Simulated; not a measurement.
# Ag11I3S3Li4Pb2, r2SCAN: a self-consistent calculation at fixed positions

Program: an electronic-structure code (development build), plane waves with its own PAW datasets. The cell is a stack of two films. It was generated, and needn't be a real material.

## Input

Lengths are in Å, energies in eV and positions fractional. Keys for the starting density, mixing and convergence are left out.

```yaml
crystal:
  lattice:
    - [4.777846, -0.05903, 0.090889]
    - [-0.05903, 4.74465, 0.008059]
    - [0.419374, 0.037186, 21.679174]
  atoms:
    - { symbol: Ag, position: [0.93254, 0.201135, 0.068509] }
    - { symbol: Ag, position: [0.908786, 0.15199, 0.297884] }
    - { symbol: Ag, position: [0.908471, 0.15319, 0.52535] }
    - { symbol: Ag, position: [0.020202, 0.562366, 0.18429] }
    - { symbol: Ag, position: [0.033532, 0.55834, 0.412573] }
    - { symbol: Ag, position: [0.042119, 0.56867, 0.637391] }
    - { symbol: Ag, position: [0.521539, 0.67811, 0.04164] }
    - { symbol: Ag, position: [0.513247, 0.679352, 0.273943] }
    - { symbol: Ag, position: [0.50898, 0.670069, 0.500339] }
    - { symbol: I, position: [0.529139, 0.157959, 0.18249] }
    - { symbol: I, position: [0.514557, 0.19242, 0.408698] }
    - { symbol: I, position: [0.507662, 0.18792, 0.636486] }
    - { symbol: S, position: [0.05372, 0.688815, 0.080604] }
    - { symbol: S, position: [0.033308, 0.688067, 0.3047] }
    - { symbol: S, position: [0.04367, 0.68933, 0.53265] }
    - { symbol: Ag, position: [0.426852, 0.48348, 0.733497] }
    - { symbol: Ag, position: [0.909761, 0.960708, 0.885597] }
    - { symbol: Li, position: [0.928136, 0.954842, 0.735892] }
    - { symbol: Li, position: [0.435803, 0.422837, 0.883249] }
    - { symbol: Pb, position: [0.400358, 0.973345, 0.805277] }
    - { symbol: Pb, position: [0.922772, 0.469846, 0.951141] }
    - { symbol: Li, position: [0.910313, 0.464195, 0.802909] }
    - { symbol: Li, position: [0.413461, 0.961547, 0.959405] }
kpoints:
  mp_grid: { grid: [4, 4, 1], shift: [0.5, 0.0, 0.0] }
magnetization:
  spin_polarized: false
scf:
  occupations: { method: gaussian, width: 0.0451 }
  lower_state_search: "off"
hamiltonian:
  pseudopotentials: { kind: paw }
  xc: r2scan
basis:
  ecutwfc: 500
```

## Result

- Free energy: -133608.5640 eV per cell, -5809.0680 eV per atom (its zero depends on the PAW datasets)
- Energy extrapolated to zero smearing: -133608.5627 eV per cell
- Valence electrons: 318
- k-points at the start of the run: 8
- Spin: not polarised

Electrons near each atom are the smooth valence density's integral over a sphere (radii in Å: Ag 1.40, I 1.40, S 1.32, Li 1.40, Pb 1.40). The spheres may overlap, only waves up to 11 Å⁻¹ are summed, and the values aren't ionic charges.

| Atom | Electrons |
|---|---|
| Ag 1 | 18.09 |
| Ag 2 | 18.11 |
| Ag 3 | 18.09 |
| Ag 4 | 18.08 |
| Ag 5 | 18.05 |
| Ag 6 | 18.08 |
| Ag 7 | 18.10 |
| Ag 8 | 18.07 |
| Ag 9 | 18.09 |
| I 10 | 15.11 |
| I 11 | 15.12 |
| I 12 | 15.17 |
| S 13 | 5.56 |
| S 14 | 5.60 |
| S 15 | 5.63 |
| Ag 16 | 18.17 |
| Ag 17 | 18.14 |
| Li 18 | 2.56 |
| Li 19 | 2.69 |
| Pb 20 | 12.16 |
| Pb 21 | 12.15 |
| Li 22 | 2.59 |
| Li 23 | 2.71 |

Long-wave Fourier components of the smooth valence density, as its integral over the cell times exp(-iG·r), in electrons:

| h k l | d, Å | Re | Im |
|---|---|---|---|
| 0 0 1 | 21.667 | -16.2 | -21.3 |
| 0 0 2 | 10.834 | 4.29 | -9.26 |
| 0 0 3 | 7.222 | -2.45 | 2.64 |
| 0 0 4 | 5.417 | 12.3 | -2.33 |
| 1 0 0 | 4.774 | 12.6 | 19.8 |
| 0 1 0 | 4.744 | -30.1 | -2.71 |
| 1 0 1 | 4.700 | 26.0 | -3.79 |
| 0 1 1 | 4.638 | 14.0 | 13.8 |
| 0 1 -1 | 4.630 | 13.5 | 1.23 |
| 1 0 -1 | 4.625 | -7.15 | 20.8 |
| 1 0 2 | 4.432 | 15.7 | 23.5 |
| 0 1 2 | 4.352 | -8.36 | 27.0 |
| 0 1 -2 | 4.339 | 9.27 | -18.4 |
| 0 0 5 | 4.333 | -14.6 | -30.5 |

This state isn't known to be the ground state.
